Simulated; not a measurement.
# RhTi, PBE with spin-orbit coupling: a self-consistent calculation at fixed positions

Program: an electronic-structure code (development build), plane waves with its own PAW datasets. The cell is a known structure type with other elements put in, then strained and with its atoms displaced. It was generated, and needn't be a real material.

## Input

Lengths are in Å, energies in eV and positions fractional. Keys for the starting density, mixing and convergence are left out.

```yaml
crystal:
  lattice:
    - [3.031795, -0.02837, 0.036652]
    - [-0.02837, 3.045721, 0.001905]
    - [0.036652, 0.001905, 3.104951]
  atoms:
    - { symbol: Rh, position: [0.974148, 0.96866, 0.045913] }
    - { symbol: Ti, position: [0.488303, 0.464933, 0.455236] }
kpoints:
  mp_grid: { grid: [6, 6, 6], shift: [0.5, 0.0, 0.0] }
magnetization:
  noncollinear: true
  spin_orbit: true
scf:
  occupations: { method: gaussian, width: 0.0194 }
hamiltonian:
  pseudopotentials: { kind: paw_fr }
  xc: pbe
basis:
  ecutwfc: 420
```

## Result

- Free energy: -8905.6089 eV per cell, -4452.8045 eV per atom (its zero depends on the PAW datasets)
- Energy extrapolated to zero smearing: -8905.6086 eV per cell
- Valence electrons: 29
- k-points at the start of the run: 108
- Spin: spinor wavefunctions, with every site's spin moment under 0.01 μB

Electrons near each atom are the smooth valence density's integral over a sphere (radii in Å: Rh 1.40, Ti 1.40). The spheres may overlap, only waves up to 11 Å⁻¹ are summed, and the values aren't ionic charges.

| Atom | Electrons |
|---|---|
| Rh 1 | 16.56 |
| Ti 2 | 11.29 |

Long-wave Fourier components of the smooth valence density, as its integral over the cell times exp(-iG·r), in electrons:

| h k l | d, Å | Re | Im |
|---|---|---|---|
| 0 0 1 | 3.104 | 3.35 | -5.28 |
| 0 1 0 | 3.045 | 3.45 | 0.51 |
| 1 0 0 | 3.031 | 3.35 | 1.22 |
| 1 0 1 | 2.195 | 12.6 | 0.91 |
| 0 1 1 | 2.176 | 12.1 | 1.87 |
| 0 1 -1 | 2.172 | 11.9 | 3.17 |
| 1 -1 0 | 2.169 | 12.7 | -1.03 |
| 1 0 -1 | 2.143 | 11.7 | 2.13 |
| 1 1 0 | 2.128 | 11.8 | 4.06 |
| 1 -1 1 | 1.791 | 1.10 | -2.28 |
| 1 1 1 | 1.770 | 1.93 | -1.81 |
| 1 -1 -1 | 1.765 | 1.47 | 3.00 |
| 1 1 -1 | 1.741 | 0.19 | 3.06 |
| 0 0 2 | 1.552 | 6.11 | -0.53 |

This state isn't known to be the ground state.
